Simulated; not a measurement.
# O6Sc2Pt2, a composed functional: a self-consistent calculation at fixed positions

Program: an electronic-structure code (development build), plane waves with its own PAW datasets. The cell is a known structure type with other elements put in, at an estimated volume, with no exact symmetry. It was generated, and needn't be a real material.

## Input

Lengths are in Å, energies in eV and positions fractional. Keys for the starting density, mixing and convergence are left out.

```yaml
crystal:
  lattice:
    - [3.15063913, -0.0325701, -0.02434891]
    - [1.62700346, -4.95993821, -0.00247364]
    - [0.05727007, 0.01437949, -7.32274886]
  atoms:
    - { symbol: O, position: [0.930927, 0.196751, 0.729303] }
    - { symbol: O, position: [0.08973, 0.866311, 0.23682] }
    - { symbol: Sc, position: [0.216131, 0.489956, 0.7471] }
    - { symbol: Sc, position: [0.741948, 0.491251, 0.254952] }
    - { symbol: O, position: [0.634603, 0.741876, 0.951854] }
    - { symbol: O, position: [0.336349, 0.251519, 0.458482] }
    - { symbol: O, position: [0.350374, 0.244076, 0.05414] }
    - { symbol: O, position: [0.679863, 0.753047, 0.54209] }
    - { symbol: Pt, position: [0.974253, 0.984018, 0.00016] }
    - { symbol: Pt, position: [0.971645, 0.011229, 0.503535] }
kpoints:
  mp_grid: { grid: [6, 4, 3], shift: [0.5, 0.0, 0.0] }
magnetization:
  spin_polarized: false
scf:
  occupations: { method: fermi_dirac }
  lower_state_search: "off"
hamiltonian:
  pseudopotentials: { kind: paw }
  xc: { exchange: r2scan, correlation: pbe }
basis:
  ecutwfc: 500
```

## Result

- Free energy: -32762.5742 eV per cell, -3276.2574 eV per atom (its zero depends on the PAW datasets)
- Energy extrapolated to zero smearing: -32762.4718 eV per cell
- Valence electrons: 94
- k-points at the start of the run: 36
- Spin: not polarised

Electrons near each atom are the smooth valence density's integral over a sphere (radii in Å: O 0.95, Sc 1.40, Pt 1.40). The spheres may overlap, only waves up to 11 Å⁻¹ are summed, and the values aren't ionic charges.

| Atom | Electrons |
|---|---|
| O 1 | 5.83 |
| O 2 | 5.82 |
| Sc 3 | 9.53 |
| Sc 4 | 9.27 |
| O 5 | 5.76 |
| O 6 | 5.78 |
| O 7 | 5.71 |
| O 8 | 5.77 |
| Pt 9 | 17.63 |
| Pt 10 | 17.78 |

Long-wave Fourier components of the smooth valence density, as its integral over the cell times exp(-iG·r), in electrons:

| h k l | d, Å | Re | Im |
|---|---|---|---|
| 0 0 1 | 7.322 | -0.95 | 0.13 |
| 0 1 0 | 4.943 | 17.5 | -1.66 |
| 0 1 -1 | 4.105 | -2.57 | 4.90 |
| 0 1 1 | 4.089 | 3.14 | 1.70 |
| 0 0 2 | 3.661 | 17.4 | -2.80 |
| 1 1 0 | 3.019 | 12.6 | 1.61 |
| 1 0 0 | 2.983 | 20.1 | 3.14 |
| 0 1 -2 | 2.948 | 30.2 | 3.78 |
| 0 1 2 | 2.936 | 27.4 | 0.25 |
| 1 1 1 | 2.805 | -3.78 | -1.95 |
| 1 0 1 | 2.778 | 1.96 | 1.07 |
| 1 1 -1 | 2.778 | 5.19 | 3.95 |
| 1 0 -1 | 2.747 | -4.66 | -3.14 |
| 0 2 0 | 2.471 | 8.68 | 2.78 |

This state isn't known to be the ground state.
